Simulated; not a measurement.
# Bi2O2I2Te2Si2Dy2, r2SCAN: a self-consistent calculation at fixed positions

Program: an electronic-structure code (development build), plane waves with its own PAW datasets. The cell is a stack of two films. It was generated, and needn't be a real material.

## Input

Lengths are in Å, energies in eV and positions fractional. Keys for the starting density, mixing and convergence are left out.

```yaml
crystal:
  lattice:
    - [9.19452, 0.026317, -0.053773]
    - [0.01153, 4.171209, -0.042583]
    - [-0.050236, -0.090805, 8.587635]
  atoms:
    - { symbol: Bi, position: [0.255432, 0.291172, 0.120167] }
    - { symbol: Bi, position: [0.982575, 0.780956, 0.355227] }
    - { symbol: O, position: [0.110481, 0.221305, 0.343658] }
    - { symbol: O, position: [0.104882, 0.752676, 0.12175] }
    - { symbol: I, position: [0.783909, 0.218881, 0.125505] }
    - { symbol: I, position: [0.446313, 0.733572, 0.365342] }
    - { symbol: Te, position: [0.903804, 0.356039, 0.614365] }
    - { symbol: Te, position: [0.665196, 0.824039, 0.839553] }
    - { symbol: Si, position: [0.275411, 0.389831, 0.836839] }
    - { symbol: Si, position: [0.290645, 0.865307, 0.608856] }
    - { symbol: Dy, position: [0.564857, 0.354786, 0.617397] }
    - { symbol: Dy, position: [0.029955, 0.85973, 0.849004] }
kpoints:
  mp_grid: { grid: [2, 4, 2], shift: [0.0, 0.0, 0.5] }
magnetization:
  spin_polarized: false
scf:
  occupations: { method: fermi_dirac }
  lower_state_search: standard
hamiltonian:
  pseudopotentials: { kind: paw }
  xc: r2scan
basis:
  ecutwfc: 500
```

## Result

- Free energy: -77510.5267 eV per cell, -6459.2106 eV per atom (its zero depends on the PAW datasets)
- Energy extrapolated to zero smearing: -77510.2009 eV per cell
- Valence electrons: 156
- k-points at the start of the run: 8
- Spin: not polarised

Electrons near each atom are the smooth valence density's integral over a sphere (radii in Å: Bi 1.40, O 0.95, I 1.40, Te 1.40, Si 1.40, Dy 1.40). The spheres may overlap, only waves up to 11 Å⁻¹ are summed, and the values aren't ionic charges.

| Atom | Electrons |
|---|---|
| Bi 1 | 12.71 |
| Bi 2 | 12.63 |
| O 3 | 5.57 |
| O 4 | 5.59 |
| I 5 | 15.10 |
| I 6 | 15.17 |
| Te 7 | 14.22 |
| Te 8 | 14.16 |
| Si 9 | 3.19 |
| Si 10 | 2.96 |
| Dy 11 | 17.87 |
| Dy 12 | 17.75 |

Long-wave Fourier components of the smooth valence density, as its integral over the cell times exp(-iG·r), in electrons:

| h k l | d, Å | Re | Im |
|---|---|---|---|
| 1 0 0 | 9.194 | 15.2 | 9.29 |
| 0 0 1 | 8.586 | -3.74 | 3.13 |
| 1 0 -1 | 6.312 | 33.3 | 1.50 |
| 1 0 1 | 6.239 | -5.27 | -7.13 |
| 2 0 0 | 4.597 | 20.0 | -8.42 |
| 0 0 2 | 4.293 | -13.3 | -2.94 |
| 0 1 0 | 4.170 | -0.48 | 1.39 |
| 2 0 -1 | 4.072 | -49.2 | -24.3 |
| 2 0 1 | 4.033 | -16.5 | -0.52 |
| 1 0 -2 | 3.907 | -15.6 | -9.04 |
| 1 0 2 | 3.873 | 6.60 | 7.16 |
| 1 1 0 | 3.806 | 21.4 | 5.25 |
| 1 -1 0 | 3.790 | 5.14 | -5.03 |
| 0 1 -1 | 3.782 | 20.3 | 3.58 |

This state isn't known to be the ground state.
